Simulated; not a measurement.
# SmO6C3H3, PBE: a self-consistent calculation at fixed positions

Program: an electronic-structure code (development build), plane waves with its own PAW datasets. The cell is strained, with displaced atoms. It was generated, and needn't be a real material.

## Input

Lengths are in Å, energies in eV and positions fractional. Keys for the starting density, mixing and convergence are left out.

```yaml
crystal:
  lattice:
    - [5.44492, 3.119871, 1.395938]
    - [-5.328459, 2.966138, 1.286987]
    - [-0.074906, -6.121405, 1.421808]
  atoms:
    - { symbol: Sm, position: [0.840311, 0.842653, 0.839356] }
    - { symbol: O, position: [0.965935, 0.566446, 0.96321] }
    - { symbol: O, position: [0.972862, 0.968954, 0.569764] }
    - { symbol: O, position: [0.564153, 0.963974, 0.967915] }
    - { symbol: O, position: [0.256088, 0.510639, 0.253227] }
    - { symbol: O, position: [0.261702, 0.26093, 0.515534] }
    - { symbol: O, position: [0.520533, 0.259339, 0.264632] }
    - { symbol: C, position: [0.234235, 0.695891, 0.229244] }
    - { symbol: C, position: [0.233435, 0.232774, 0.698398] }
    - { symbol: C, position: [0.698028, 0.235587, 0.234802] }
    - { symbol: H, position: [0.463791, 0.981366, 0.459935] }
    - { symbol: H, position: [0.457628, 0.460729, 0.976448] }
    - { symbol: H, position: [0.986252, 0.472205, 0.468294] }
kpoints:
  mp_grid: { grid: [5, 5, 5], shift: [0.0, 0.0, 0.5] }
magnetization:
  spin_polarized: false
scf:
  occupations: { method: fermi_dirac }
  lower_state_search: "off"
hamiltonian:
  pseudopotentials: { kind: paw }
  xc: pbe
basis:
  ecutwfc: 420
```

## Result

- Free energy: -12447.9676 eV per cell, -957.5360 eV per atom (its zero depends on the PAW datasets)
- Energy extrapolated to zero smearing: -12447.5985 eV per cell
- Valence electrons: 67
- k-points at the start of the run: 63
- Spin: not polarised

Electrons near each atom are the smooth valence density's integral over a sphere (radii in Å: Sm 1.40, O 0.95, C 1.06, H 0.66). The spheres may overlap, only waves up to 11 Å⁻¹ are summed, and the values aren't ionic charges.

| Atom | Electrons |
|---|---|
| Sm 1 | 13.46 |
| O 2 | 5.95 |
| O 3 | 6.05 |
| O 4 | 5.96 |
| O 5 | 5.94 |
| O 6 | 5.91 |
| O 7 | 5.91 |
| C 8 | 5.53 |
| C 9 | 5.72 |
| C 10 | 5.50 |
| H 11 | 0.91 |
| H 12 | 0.93 |
| H 13 | 0.88 |

Long-wave Fourier components of the smooth valence density, as its integral over the cell times exp(-iG·r), in electrons:

| h k l | d, Å | Re | Im |
|---|---|---|---|
| 1 -1 0 | 5.384 | 10.3 | 0.01 |
| 1 0 -1 | 5.380 | 10.4 | -0.43 |
| 0 1 -1 | 5.247 | 10.4 | 0.17 |
| 1 0 0 | 3.773 | 4.21 | 0.26 |
| 0 0 1 | 3.770 | 4.22 | 0.62 |
| 0 1 0 | 3.709 | 4.11 | 0.14 |
| 2 -1 -1 | 3.135 | -4.88 | 1.90 |
| 1 -1 1 | 3.099 | -10.1 | 16.0 |
| 1 -1 -1 | 3.078 | -10.1 | -14.7 |
| 1 -2 1 | 3.056 | -5.26 | -0.70 |
| 1 1 -2 | 3.054 | -4.94 | -1.26 |
| 1 1 -1 | 3.030 | -9.93 | 14.7 |
| 2 -1 0 | 2.704 | 12.9 | -1.20 |
| 2 -2 0 | 2.692 | 17.3 | 0.37 |

This state isn't known to be the ground state.
